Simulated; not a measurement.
# S4Y8Cd2, a composed functional: a self-consistent calculation at fixed positions

Program: an electronic-structure code (development build), plane waves with its own PAW datasets. The cell is a known structure type with other elements put in, at an estimated volume. It was generated, and needn't be a real material.

## Input

Lengths are in Å, energies in eV and positions fractional. Keys for the starting density, mixing and convergence are left out.

```yaml
crystal:
  lattice:
    - [0.0, 5.479544, 5.479544]
    - [5.479544, 0.0, 5.479544]
    - [5.479544, 5.479544, 0.0]
  atoms:
    - { symbol: S, position: [0.625, 0.625, 0.625] }
    - { symbol: S, position: [0.125, 0.625, 0.625] }
    - { symbol: S, position: [0.625, 0.625, 0.125] }
    - { symbol: S, position: [0.625, 0.125, 0.625] }
    - { symbol: "Y", position: [0.865, 0.865, 0.865] }
    - { symbol: "Y", position: [0.845, 0.385, 0.385] }
    - { symbol: "Y", position: [0.865, 0.865, 0.405] }
    - { symbol: "Y", position: [0.385, 0.845, 0.385] }
    - { symbol: "Y", position: [0.405, 0.865, 0.865] }
    - { symbol: "Y", position: [0.385, 0.385, 0.385] }
    - { symbol: "Y", position: [0.865, 0.405, 0.865] }
    - { symbol: "Y", position: [0.385, 0.385, 0.845] }
    - { symbol: Cd, position: [0.0, 0.0, 0.0] }
    - { symbol: Cd, position: [0.25, 0.25, 0.25] }
kpoints:
  mp_grid: { grid: [3, 3, 3], shift: [0.0, 0.0, 0.0] }
magnetization:
  spin_polarized: false
scf:
  occupations: { method: fermi_dirac, width: 0.1458 }
  lower_state_search: "off"
hamiltonian:
  pseudopotentials: { kind: paw }
  xc:
    exchange: { pbe: { weight: 1.0, kappa: 0.629, mu: 0.133 } }
    correlation: { pbe: { weight: 1.0, beta: 0.0634 } }
basis:
  ecutwfc: 420
```

## Result

- Free energy: -50262.4147 eV per cell, -3590.1725 eV per atom (its zero depends on the PAW datasets)
- Energy extrapolated to zero smearing: -50262.1236 eV per cell
- Valence electrons: 152
- k-points at the start of the run: 4
- Spin: not polarised

Electrons near each atom are the smooth valence density's integral over a sphere (radii in Å: S 1.32, Y 1.40, Cd 1.40). The spheres may overlap, only waves up to 11 Å⁻¹ are summed, and the values aren't ionic charges.

| Atom | Electrons |
|---|---|
| S 1 | 5.63 |
| S 2 | 5.63 |
| S 3 | 5.63 |
| S 4 | 5.63 |
| Y 5 | 9.10 |
| Y 6 | 9.10 |
| Y 7 | 9.10 |
| Y 8 | 9.10 |
| Y 9 | 9.10 |
| Y 10 | 9.10 |
| Y 11 | 9.10 |
| Y 12 | 9.10 |
| Cd 13 | 19.25 |
| Cd 14 | 19.25 |

Long-wave Fourier components of the smooth valence density, as its integral over the cell times exp(-iG·r), in electrons:

| h k l | d, Å | Re | Im |
|---|---|---|---|
| 0 0 1 | 6.327 | 6.29 | -6.29 |
| 0 1 0 | 6.327 | 6.29 | -6.29 |
| 1 0 0 | 6.327 | 6.29 | -6.29 |
| 1 1 1 | 6.327 | 6.29 | 6.29 |
| 1 2 1 | 3.875 | 32.1 | 0.00 |
| 2 1 1 | 3.875 | 32.1 | 0.00 |
| 0 1 -1 | 3.875 | 32.1 | 0.00 |
| 1 0 -1 | 3.875 | 32.1 | 0.00 |
| 1 1 2 | 3.875 | 32.1 | 0.00 |
| 1 -1 0 | 3.875 | 32.1 | 0.00 |
| 0 1 2 | 3.304 | 17.4 | 17.4 |
| 0 2 1 | 3.304 | 17.4 | 17.4 |
| 1 0 2 | 3.304 | 17.4 | 17.4 |
| 1 1 -1 | 3.304 | 17.4 | -17.4 |

This state isn't known to be the ground state.
